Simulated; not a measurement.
# NBiCa3, PBE: a self-consistent calculation at fixed positions

Program: an electronic-structure code (development build), plane waves with its own PAW datasets. The cell is disordered. It was generated, and needn't be a real material.

## Input

Lengths are in Å, energies in eV and positions fractional. Keys for the starting density, mixing and convergence are left out.

```yaml
crystal:
  lattice:
    - [5.584915, -0.506844, 0.342895]
    - [0.319827, 5.182652, 0.899244]
    - [-0.529037, -0.299268, 4.448421]
  atoms:
    - { symbol: "N", position: [0.328462, 0.651307, 0.352256] }
    - { symbol: Bi, position: [0.628948, 0.366047, 0.581579] }
    - { symbol: Ca, position: [0.671875, 0.890004, 0.083964] }
    - { symbol: Ca, position: [0.005118, 0.394135, 0.099655] }
    - { symbol: Ca, position: [0.186552, 0.995119, 0.663834] }
kpoints:
  mp_grid: { grid: [3, 4, 4], shift: [0.0, 0.0, 0.5] }
magnetization:
  spin_polarized: false
scf:
  occupations: { method: fermi_dirac }
  lower_state_search: "off"
hamiltonian:
  pseudopotentials: { kind: paw }
  xc: pbe
basis:
  ecutwfc: 420
```

## Result

- Free energy: -18231.0670 eV per cell, -3646.2134 eV per atom (its zero depends on the PAW datasets)
- Energy extrapolated to zero smearing: -18231.0410 eV per cell
- Valence electrons: 50
- k-points at the start of the run: 24
- Spin: not polarised

Electrons near each atom are the smooth valence density's integral over a sphere (radii in Å: N 1.02, Bi 1.40, Ca 1.40). The spheres may overlap, only waves up to 11 Å⁻¹ are summed, and the values aren't ionic charges.

| Atom | Electrons |
|---|---|
| N 1 | 4.52 |
| Bi 2 | 12.98 |
| Ca 3 | 8.47 |
| Ca 4 | 8.55 |
| Ca 5 | 8.46 |

Long-wave Fourier components of the smooth valence density, as its integral over the cell times exp(-iG·r), in electrons:

| h k l | d, Å | Re | Im |
|---|---|---|---|
| 1 0 0 | 5.611 | -3.22 | 4.26 |
| 0 1 0 | 5.245 | -2.87 | -4.79 |
| 0 0 1 | 4.463 | -3.74 | 0.10 |
| 1 -1 0 | 3.857 | -4.20 | -1.68 |
| 1 1 0 | 3.807 | 5.32 | -6.61 |
| 1 0 -1 | 3.580 | 6.47 | 5.70 |
| 0 1 1 | 3.572 | 9.32 | 9.02 |
| 1 0 1 | 3.412 | 9.21 | 2.09 |
| 0 1 -1 | 3.249 | -1.91 | -0.51 |
| 1 -1 -1 | 3.081 | -18.0 | 11.0 |
| 1 1 1 | 2.949 | -14.1 | 9.51 |
| 1 1 -1 | 2.846 | -20.7 | -6.70 |
| 2 0 0 | 2.805 | -3.48 | -13.1 |
| 1 -1 1 | 2.779 | 12.9 | 18.6 |

This state isn't known to be the ground state.
